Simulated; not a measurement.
# Te2, PBE: a self-consistent calculation at fixed positions

Program: an electronic-structure code (development build), plane waves with its own PAW datasets. The cell is a known structure type with other elements put in, at an estimated volume. It was generated, and needn't be a real material.

## Input

Lengths are in Å, energies in eV and positions fractional. Keys for the starting density, mixing and convergence are left out.

```yaml
crystal:
  lattice:
    - [3.618992, 0.0, 0.0]
    - [-1.809496, 3.134145, 0.0]
    - [0.0, 0.0, 5.674307]
  atoms:
    - { symbol: Te, position: [0.33333, 0.66667, 0.25] }
    - { symbol: Te, position: [0.66666, 0.33333, 0.75] }
kpoints:
  mp_grid: { grid: [6, 6, 3], shift: [0.0, 0.0, 0.0] }
magnetization:
  spin_polarized: false
scf:
  occupations: { method: fermi_dirac }
  lower_state_search: "off"
hamiltonian:
  pseudopotentials: { kind: paw }
  xc: pbe
basis:
  ecutwfc: 420
```

## Result

- Free energy: -13959.0394 eV per cell, -6979.5197 eV per atom (its zero depends on the PAW datasets)
- Energy extrapolated to zero smearing: -13959.0052 eV per cell
- Valence electrons: 32
- k-points at the start of the run: 14
- Spin: not polarised

Electrons near each atom are the smooth valence density's integral over a sphere (radii in Å: Te 1.40). The spheres may overlap, only waves up to 11 Å⁻¹ are summed, and the values aren't ionic charges.

| Atom | Electrons |
|---|---|
| Te 1 | 13.82 |
| Te 2 | 13.82 |

Long-wave Fourier components of the smooth valence density, as its integral over the cell times exp(-iG·r), in electrons:

| h k l | d, Å | Re | Im |
|---|---|---|---|
| 0 1 0 | 3.134 | -9.65 | 0.00 |
| 1 0 0 | 3.134 | -9.65 | 0.00 |
| 1 -1 0 | 3.134 | -9.65 | 0.00 |
| 0 0 2 | 2.837 | -17.7 | 0.00 |
| 0 1 1 | 2.744 | 14.8 | 0.00 |
| 0 1 -1 | 2.744 | -14.8 | 0.00 |
| 1 0 1 | 2.744 | -14.8 | 0.00 |
| 1 0 -1 | 2.744 | 14.8 | 0.00 |
| 1 -1 1 | 2.744 | 14.8 | 0.00 |
| 1 -1 -1 | 2.744 | -14.8 | 0.00 |
| 0 1 2 | 2.103 | 6.40 | 0.00 |
| 0 1 -2 | 2.103 | 6.40 | 0.00 |
| 1 0 2 | 2.103 | 6.40 | 0.00 |
| 1 0 -2 | 2.103 | 6.40 | 0.00 |

This state isn't known to be the ground state.
